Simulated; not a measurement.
# In2Sb4O8Cl2, r2SCAN: a self-consistent calculation at fixed positions

Program: an electronic-structure code (development build), plane waves with its own PAW datasets. The cell is a known structure type with other elements put in, at an estimated volume. It was generated, and needn't be a real material.

## Input

Lengths are in Å, energies in eV and positions fractional. Keys for the starting density, mixing and convergence are left out.

```yaml
crystal:
  lattice:
    - [0.0, 3.521597, 0.0]
    - [9.086031, -1.760798, 0.0]
    - [-4.197557, 1.760798, -9.291457]
  atoms:
    - { symbol: In, position: [0.16236, 0.88522, 0.5605] }
    - { symbol: In, position: [0.83764, 0.11478, 0.4395] }
    - { symbol: Sb, position: [0.45245, 0.68286, 0.77796] }
    - { symbol: Sb, position: [0.54755, 0.31714, 0.22204] }
    - { symbol: Sb, position: [0.79851, 0.69173, 0.09471] }
    - { symbol: Sb, position: [0.20149, 0.30827, 0.90529] }
    - { symbol: O, position: [0.18214, 0.49788, 0.1336] }
    - { symbol: O, position: [0.81786, 0.50212, 0.8664] }
    - { symbol: O, position: [0.40261, 0.82457, 0.01935] }
    - { symbol: O, position: [0.59739, 0.17543, 0.98065] }
    - { symbol: O, position: [0.03729, 0.85728, 0.7827] }
    - { symbol: O, position: [0.96271, 0.14272, 0.2173] }
    - { symbol: Cl, position: [0.60543, 0.68056, 0.4697] }
    - { symbol: Cl, position: [0.39457, 0.31944, 0.5303] }
    - { symbol: O, position: [0.28816, 0.92494, 0.34862] }
    - { symbol: O, position: [0.71184, 0.07506, 0.65138] }
kpoints:
  mp_grid: { grid: [5, 2, 2], shift: [0.5, 0.0, 0.0] }
magnetization:
  spin_polarized: false
scf:
  occupations: { method: fermi_dirac }
  lower_state_search: "off"
hamiltonian:
  pseudopotentials: { kind: paw }
  xc: r2scan
basis:
  ecutwfc: 500
```

## Result

- Free energy: -43930.0847 eV per cell, -2745.6303 eV per atom (its zero depends on the PAW datasets)
- Energy extrapolated to zero smearing: -43930.0847 eV per cell
- Valence electrons: 148
- k-points at the start of the run: 12
- Spin: not polarised

Electrons near each atom are the smooth valence density's integral over a sphere (radii in Å: In 1.40, Sb 1.40, O 0.95, Cl 1.28). The spheres may overlap, only waves up to 11 Å⁻¹ are summed, and the values aren't ionic charges.

| Atom | Electrons |
|---|---|
| In 1 | 11.32 |
| In 2 | 11.32 |
| Sb 3 | 12.70 |
| Sb 4 | 12.70 |
| Sb 5 | 12.65 |
| Sb 6 | 12.65 |
| O 7 | 5.52 |
| O 8 | 5.52 |
| O 9 | 5.47 |
| O 10 | 5.47 |
| O 11 | 5.48 |
| O 12 | 5.48 |
| Cl 13 | 6.32 |
| Cl 14 | 6.32 |
| O 15 | 5.52 |
| O 16 | 5.52 |

Long-wave Fourier components of the smooth valence density, as its integral over the cell times exp(-iG·r), in electrons:

| h k l | d, Å | Re | Im |
|---|---|---|---|
| 0 0 1 | 9.291 | 7.84 | 0.00 |
| 0 1 0 | 8.280 | 2.94 | 0.00 |
| 0 1 -1 | 8.041 | -11.0 | 0.00 |
| 0 1 1 | 5.208 | -40.6 | 0.00 |
| 0 1 -2 | 5.031 | -3.28 | 0.00 |
| 0 0 2 | 4.646 | 6.80 | 0.00 |
| 0 2 -1 | 4.540 | -13.1 | 0.00 |
| 0 2 0 | 4.140 | -25.8 | 0.00 |
| 0 2 -2 | 4.021 | -1.18 | 0.00 |
| 0 1 2 | 3.485 | 18.3 | 0.00 |
| 1 0 0 | 3.440 | -7.37 | 0.00 |
| 1 -1 1 | 3.440 | -7.37 | 0.00 |
| 0 1 -3 | 3.396 | -17.0 | 0.00 |
| 1 0 1 | 3.336 | 7.16 | 0.00 |

This state isn't known to be the ground state.
